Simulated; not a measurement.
# Te6Cl2Ag2Bi4, a composed functional: a self-consistent calculation at fixed positions

Program: an electronic-structure code (development build), plane waves with its own PAW datasets. The cell is a known structure type with other elements put in, at an estimated volume, with no exact symmetry. It was generated, and needn't be a real material.

## Input

Lengths are in Å, energies in eV and positions fractional. Keys for the starting density, mixing and convergence are left out.

```yaml
crystal:
  lattice:
    - [8.01363093, -0.08786307, 0.07451695]
    - [-0.045252, 4.24836216, -0.01231765]
    - [-2.63857229, -0.00234694, 11.07023965]
  atoms:
    - { symbol: Te, position: [0.054382, 0.244352, 0.165645] }
    - { symbol: Te, position: [0.926753, 0.698549, 0.834546] }
    - { symbol: Te, position: [0.209457, 0.26531, 0.647967] }
    - { symbol: Te, position: [0.752642, 0.776032, 0.348016] }
    - { symbol: Cl, position: [0.63325, 0.227682, 0.926707] }
    - { symbol: Cl, position: [0.412858, 0.739766, 0.108058] }
    - { symbol: Ag, position: [0.101738, 0.257863, 0.406112] }
    - { symbol: Ag, position: [0.972855, 0.716664, 0.587175] }
    - { symbol: Te, position: [0.700841, 0.225892, 0.552575] }
    - { symbol: Te, position: [0.367745, 0.832465, 0.41162] }
    - { symbol: Bi, position: [0.533535, 0.25545, 0.333766] }
    - { symbol: Bi, position: [0.467244, 0.67661, 0.686679] }
    - { symbol: Bi, position: [0.234505, 0.211014, 0.945205] }
    - { symbol: Bi, position: [0.805824, 0.80659, 0.061261] }
kpoints:
  mp_grid: { grid: [3, 4, 2], shift: [0.5, 0.0, 0.5] }
magnetization:
  spin_polarized: false
scf:
  occupations: { method: fermi_dirac }
  lower_state_search: "off"
hamiltonian:
  pseudopotentials: { kind: paw }
  xc:
    exchange: { pbe: { weight: 1.0, kappa: 1.077, mu: 0.186 } }
    correlation: pbesol
total_charge: 2
basis:
  ecutwfc: 420
```

## Result

- Free energy: -108544.9319 eV per cell, -7753.2094 eV per atom (its zero depends on the PAW datasets)
- Energy extrapolated to zero smearing: -108544.8436 eV per cell
- Valence electrons: 206
- k-points at the start of the run: 12
- Spin: not polarised

Electrons near each atom are the smooth valence density's integral over a sphere (radii in Å: Te 1.40, Cl 1.28, Ag 1.40, Bi 1.40). The spheres may overlap, only waves up to 11 Å⁻¹ are summed, and the values aren't ionic charges.

| Atom | Electrons |
|---|---|
| Te 1 | 14.10 |
| Te 2 | 13.96 |
| Te 3 | 14.19 |
| Te 4 | 14.17 |
| Cl 5 | 6.19 |
| Cl 6 | 6.14 |
| Ag 7 | 18.01 |
| Ag 8 | 18.01 |
| Te 9 | 14.16 |
| Te 10 | 14.25 |
| Bi 11 | 13.17 |
| Bi 12 | 12.71 |
| Bi 13 | 12.49 |
| Bi 14 | 12.70 |

Long-wave Fourier components of the smooth valence density, as its integral over the cell times exp(-iG·r), in electrons:

| h k l | d, Å | Re | Im |
|---|---|---|---|
| 0 0 1 | 11.094 | -35.8 | -4.96 |
| 1 0 0 | 7.811 | 18.3 | -1.66 |
| 1 0 -1 | 7.185 | 0.36 | -2.98 |
| 1 0 1 | 5.807 | 9.96 | 9.57 |
| 0 0 2 | 5.547 | 17.3 | 4.20 |
| 1 0 -2 | 5.090 | 7.18 | 16.0 |
| 0 1 0 | 4.248 | 2.71 | -3.80 |
| 1 0 2 | 4.111 | 5.64 | -9.30 |
| 0 1 -1 | 3.974 | 15.2 | 16.1 |
| 2 0 -1 | 3.972 | 2.82 | 11.4 |
| 0 1 1 | 3.959 | -10.3 | -10.5 |
| 2 0 0 | 3.905 | 4.93 | -3.95 |
| 1 -1 0 | 3.767 | 26.6 | 2.96 |
| 0 0 3 | 3.698 | 23.6 | -4.47 |

This state isn't known to be the ground state.
